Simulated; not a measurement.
# CrScO2, PBE: a self-consistent calculation at fixed positions

Program: an electronic-structure code (development build), plane waves with its own PAW datasets. The cell is a known structure type with other elements put in, then strained and with its atoms displaced. It was generated, and needn't be a real material.

## Input

Lengths are in Å, energies in eV and positions fractional. Keys for the starting density, mixing and convergence are left out.

```yaml
crystal:
  lattice:
    - [1.544904, 2.586977, 0.040578]
    - [-1.641885, 2.642969, -0.01191]
    - [0.124773, -1.714161, 5.457747]
  atoms:
    - { symbol: Cr, position: [0.053149, 0.954733, 0.976443] }
    - { symbol: Sc, position: [0.588648, 0.527967, 0.516817] }
    - { symbol: O, position: [0.174796, 0.338391, 0.822128] }
    - { symbol: O, position: [0.703823, 0.784518, 0.28736] }
kpoints:
  mp_grid: { grid: [7, 7, 4], shift: [0.5, 0.0, 0.0] }
magnetization:
  spin_polarized: false
scf:
  occupations: { method: fermi_dirac }
  lower_state_search: "off"
hamiltonian:
  pseudopotentials: { kind: paw }
  xc: pbe
basis:
  ecutwfc: 420
```

## Result

- Free energy: -6649.3281 eV per cell, -1662.3320 eV per atom (its zero depends on the PAW datasets)
- Energy extrapolated to zero smearing: -6649.2559 eV per cell
- Valence electrons: 37
- k-points at the start of the run: 99
- Spin: not polarised

Electrons near each atom are the smooth valence density's integral over a sphere (radii in Å: Cr 1.40, Sc 1.40, O 0.95). The spheres may overlap, only waves up to 11 Å⁻¹ are summed, and the values aren't ionic charges.

| Atom | Electrons |
|---|---|
| Cr 1 | 14.02 |
| Sc 2 | 10.14 |
| O 3 | 5.79 |
| O 4 | 5.69 |

Long-wave Fourier components of the smooth valence density, as its integral over the cell times exp(-iG·r), in electrons:

| h k l | d, Å | Re | Im |
|---|---|---|---|
| 0 0 1 | 5.465 | 4.18 | 2.34 |
| 0 0 2 | 2.732 | 7.80 | 6.61 |
| 0 1 0 | 2.716 | 1.43 | 4.13 |
| 1 0 0 | 2.656 | 3.96 | 0.56 |
| 0 1 -1 | 2.638 | 6.14 | 1.10 |
| 1 1 -1 | 2.576 | 3.60 | 1.45 |
| 1 0 -1 | 2.519 | 6.45 | -11.4 |
| 1 1 0 | 2.499 | 4.50 | -3.97 |
| 1 0 1 | 2.277 | 18.3 | -4.11 |
| 0 1 1 | 2.268 | 16.5 | -2.66 |
| 1 1 -2 | 2.192 | 16.1 | -0.53 |
| 0 1 -2 | 2.138 | 2.44 | -0.35 |
| 1 1 1 | 2.055 | 2.90 | 4.27 |
| 1 0 -2 | 2.039 | 0.56 | -4.23 |

This state isn't known to be the ground state.
